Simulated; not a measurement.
# HoN, PBE +U: a self-consistent calculation at fixed positions

Program: an electronic-structure code (development build), plane waves with its own PAW datasets. The cell is disordered. It was generated, and needn't be a real material.

## Input

Lengths are in Å, energies in eV and positions fractional. Keys for the starting density, mixing and convergence are left out.

```yaml
crystal:
  lattice:
    - [2.992706, -0.174571, 0.168668]
    - [0.029392, 3.793453, 0.001637]
    - [-0.307042, -0.156355, 2.87219]
  atoms:
    - { symbol: Ho, position: [0.176146, 0.858067, 0.428036] }
    - { symbol: "N", position: [0.717477, 0.345654, 0.569683] }
kpoints:
  mp_grid: { grid: [6, 5, 6], shift: [0.5, 0.5, 0.5] }
magnetization:
  spin_polarized: false
scf:
  occupations: { method: cold, width: 0.1616 }
hamiltonian:
  pseudopotentials: { kind: paw }
  xc: pbe
  hubbard:
    projectors: all-electron-ortho-atomic
    sites: [{ species: Ho, l: f, u_eff: 4.1 }]
basis:
  ecutwfc: 420
```

## Result

- Free energy: -11698.5440 eV per cell, -5849.2720 eV per atom (its zero depends on the PAW datasets)
- Energy extrapolated to zero smearing: -11698.5457 eV per cell
- Valence electrons: 26
- k-points at the start of the run: 90
- Spin: not polarised

Electrons near each atom are the smooth valence density's integral over a sphere (radii in Å: Ho 1.40, N 1.02). The spheres may overlap, only waves up to 11 Å⁻¹ are summed, and the values aren't ionic charges.

| Atom | Electrons |
|---|---|
| Ho 1 | 19.12 |
| N 2 | 4.60 |

Eigenvalues of the Hubbard occupation matrices (for one spin):

- Ho 1 4f: 0.03 0.25 0.99 0.99 1.00 1.00 1.00

Long-wave Fourier components of the smooth valence density, as its integral over the cell times exp(-iG·r), in electrons:

| h k l | d, Å | Re | Im |
|---|---|---|---|
| 0 1 0 | 3.783 | 7.43 | 8.70 |
| 1 0 0 | 2.995 | 5.38 | -8.74 |
| 0 0 1 | 2.885 | -15.0 | -4.35 |
| 1 -1 0 | 2.411 | -6.58 | -12.3 |
| 0 1 -1 | 2.360 | -9.72 | -2.16 |
| 1 1 0 | 2.290 | 12.9 | -3.23 |
| 0 1 1 | 2.233 | -0.30 | -9.12 |
| 1 0 -1 | 2.131 | 1.25 | 8.32 |
| 1 0 1 | 2.028 | -8.07 | 3.81 |
| 0 2 0 | 1.891 | -2.47 | 10.1 |
| 1 1 -1 | 1.860 | -8.37 | 5.27 |
| 1 -1 -1 | 1.853 | 7.18 | 6.98 |
| 1 -1 1 | 1.847 | 1.34 | 9.09 |
| 1 1 1 | 1.733 | -8.46 | -0.78 |

This state isn't known to be the ground state.
